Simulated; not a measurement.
# Rh5PdLa8, a composed functional: a self-consistent calculation at fixed positions

Program: an electronic-structure code (development build), plane waves with its own PAW datasets. The cell is a crystal's, with a point defect. It was generated, and needn't be a real material.

## Input

Lengths are in Å, energies in eV and positions fractional. Keys for the starting density, mixing and convergence are left out.

```yaml
crystal:
  lattice:
    - [-4.775769, 4.386803, 4.535762]
    - [4.564422, -4.499139, 4.436751]
    - [4.618454, 4.341824, -4.648098]
  atoms:
    - { symbol: Rh, position: [0.266399, 0.634648, 0.386575] }
    - { symbol: Rh, position: [0.374502, 0.239173, 0.623022] }
    - { symbol: Rh, position: [0.735818, 0.865295, 0.117371] }
    - { symbol: Rh, position: [0.133012, 0.762586, 0.873894] }
    - { symbol: Pd, position: [0.629498, 0.379368, 0.237206] }
    - { symbol: Rh, position: [0.876857, 0.132648, 0.745298] }
    - { symbol: La, position: [0.109502, 0.122982, 0.103909] }
    - { symbol: La, position: [0.864609, 0.482616, 0.98685] }
    - { symbol: La, position: [0.493941, 0.997754, 0.373076] }
    - { symbol: La, position: [0.013384, 0.890786, 0.498647] }
    - { symbol: La, position: [0.389062, 0.498813, 0.012896] }
    - { symbol: La, position: [0.58435, 0.591524, 0.595502] }
    - { symbol: La, position: [0.993733, 0.392646, 0.49688] }
    - { symbol: La, position: [0.491819, 0.992687, 0.905253] }
kpoints:
  mp_grid: { grid: [3, 3, 3], shift: [0.0, 0.0, 0.5] }
magnetization:
  spin_polarized: false
scf:
  occupations: { method: fermi_dirac }
  lower_state_search: "off"
hamiltonian:
  pseudopotentials: { kind: paw }
  xc: { exchange: { rpbe: 0.65, pbe: 0.35 }, correlation: vwn5 }
basis:
  ecutwfc: 420
```

## Result

- Free energy: -89908.2071 eV per cell, -6422.0148 eV per atom (its zero depends on the PAW datasets)
- Energy extrapolated to zero smearing: -89908.0640 eV per cell
- Valence electrons: 191
- k-points at the start of the run: 14
- Spin: not polarised

Electrons near each atom are the smooth valence density's integral over a sphere (radii in Å: Rh 1.40, Pd 1.40, La 1.40). The spheres may overlap, only waves up to 11 Å⁻¹ are summed, and the values aren't ionic charges.

| Atom | Electrons |
|---|---|
| Rh 1 | 16.42 |
| Rh 2 | 16.41 |
| Rh 3 | 16.40 |
| Rh 4 | 16.40 |
| Pd 5 | 17.55 |
| Rh 6 | 16.38 |
| La 7 | 8.36 |
| La 8 | 8.33 |
| La 9 | 8.38 |
| La 10 | 8.38 |
| La 11 | 8.40 |
| La 12 | 8.41 |
| La 13 | 8.36 |
| La 14 | 8.48 |

Long-wave Fourier components of the smooth valence density, as its integral over the cell times exp(-iG·r), in electrons:

| h k l | d, Å | Re | Im |
|---|---|---|---|
| 1 0 -1 | 6.567 | -4.24 | -1.16 |
| 1 -1 0 | 6.437 | -1.32 | -1.53 |
| 0 1 -1 | 6.336 | 0.17 | -2.94 |
| 0 1 0 | 6.264 | -0.31 | -1.30 |
| 0 0 1 | 6.210 | 1.18 | -1.48 |
| 1 0 0 | 6.169 | -5.37 | -0.99 |
| 1 -1 -1 | 4.585 | 0.46 | 0.43 |
| 1 1 -1 | 4.481 | -1.46 | -3.26 |
| 1 -1 1 | 4.361 | 0.75 | -1.90 |
| 2 -1 -1 | 3.787 | -12.1 | 29.0 |
| 1 0 -2 | 3.727 | -18.5 | -28.4 |
| 1 1 -2 | 3.725 | -18.1 | -23.6 |
| 1 -2 0 | 3.702 | 15.4 | 23.5 |
| 2 0 -1 | 3.701 | 14.2 | -28.0 |

This state isn't known to be the ground state.
